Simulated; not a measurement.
# NaMnZr2Se11, r2SCAN +U: a self-consistent calculation at fixed positions

Program: an electronic-structure code (development build), plane waves with its own PAW datasets. The cell is a known structure type with other elements put in, at an estimated volume. It was generated, and needn't be a real material.

## Input

Lengths are in Å, energies in eV and positions fractional. Keys for the starting density, mixing and convergence are left out.

```yaml
crystal:
  lattice:
    - [5.59225, 4.149326, 0.0]
    - [5.59225, -4.149326, 0.0]
    - [4.204434, 0.0, -8.537016]
  atoms:
    - { symbol: Na, position: [0.0, 0.0, 0.0] }
    - { symbol: Mn, position: [0.0, 0.0, 0.5] }
    - { symbol: Zr, position: [0.50168, 0.50168, 0.76714] }
    - { symbol: Zr, position: [0.49832, 0.49832, 0.23286] }
    - { symbol: Se, position: [0.5, 0.5, 0.5] }
    - { symbol: Se, position: [0.331, 0.669, 0.0] }
    - { symbol: Se, position: [0.669, 0.331, 0.0] }
    - { symbol: Se, position: [0.2537, 0.2537, 0.3511] }
    - { symbol: Se, position: [0.7463, 0.7463, 0.6489] }
    - { symbol: Se, position: [0.2652, 0.2652, 0.8918] }
    - { symbol: Se, position: [0.7348, 0.7348, 0.1082] }
    - { symbol: Se, position: [0.222, 0.8012, 0.6926] }
    - { symbol: Se, position: [0.1988, 0.778, 0.3074] }
    - { symbol: Se, position: [0.778, 0.1988, 0.3074] }
    - { symbol: Se, position: [0.8012, 0.222, 0.6926] }
kpoints:
  mp_grid: { grid: [3, 3, 2], shift: [0.0, 0.0, 0.0] }
magnetization:
  spin_polarized: false
scf:
  occupations: { method: fermi_dirac }
  lower_state_search: "off"
hamiltonian:
  pseudopotentials: { kind: paw }
  xc: r2scan
  hubbard:
    projectors: all-electron-ortho-atomic
    sites: [{ species: Mn, l: d, u_eff: 1.23 }]
basis:
  ecutwfc: 500
```

## Result

- Free energy: -74041.6197 eV per cell, -4936.1080 eV per atom (its zero depends on the PAW datasets)
- Energy extrapolated to zero smearing: -74041.3357 eV per cell
- Valence electrons: 224
- k-points at the start of the run: 8
- Spin: not polarised

Electrons near each atom are the smooth valence density's integral over a sphere (radii in Å: Na 1.40, Mn 1.40, Zr 1.40, Se 1.40). The spheres may overlap, only waves up to 11 Å⁻¹ are summed, and the values aren't ionic charges.

| Atom | Electrons |
|---|---|
| Na 1 | 8.39 |
| Mn 2 | 14.29 |
| Zr 3 | 10.58 |
| Zr 4 | 10.58 |
| Se 5 | 14.94 |
| Se 6 | 15.03 |
| Se 7 | 15.03 |
| Se 8 | 14.92 |
| Se 9 | 14.92 |
| Se 10 | 14.98 |
| Se 11 | 14.98 |
| Se 12 | 14.93 |
| Se 13 | 14.93 |
| Se 14 | 14.93 |
| Se 15 | 14.93 |

Eigenvalues of the Hubbard occupation matrices (for one spin):

- Mn 2 3d: 0.33 0.42 0.55 0.66 0.92

Long-wave Fourier components of the smooth valence density, as its integral over the cell times exp(-iG·r), in electrons:

| h k l | d, Å | Re | Im |
|---|---|---|---|
| 0 0 1 | 8.537 | -3.93 | 0.00 |
| 0 1 0 | 6.395 | -16.0 | 0.00 |
| 1 0 0 | 6.395 | -16.0 | 0.00 |
| 0 1 1 | 5.991 | -18.1 | 0.00 |
| 1 0 1 | 5.991 | -18.1 | 0.00 |
| 1 1 1 | 5.520 | -7.95 | 0.00 |
| 1 1 0 | 5.017 | 79.1 | 0.00 |
| 0 1 -1 | 4.541 | -8.66 | 0.00 |
| 1 0 -1 | 4.541 | -8.66 | 0.00 |
| 1 1 2 | 4.329 | -4.53 | 0.00 |
| 0 0 2 | 4.269 | 1.53 | 0.00 |
| 1 -1 0 | 4.149 | 40.9 | 0.00 |
| 0 1 2 | 4.127 | 48.7 | 0.00 |
| 1 0 2 | 4.127 | 48.7 | 0.00 |

This state isn't known to be the ground state.
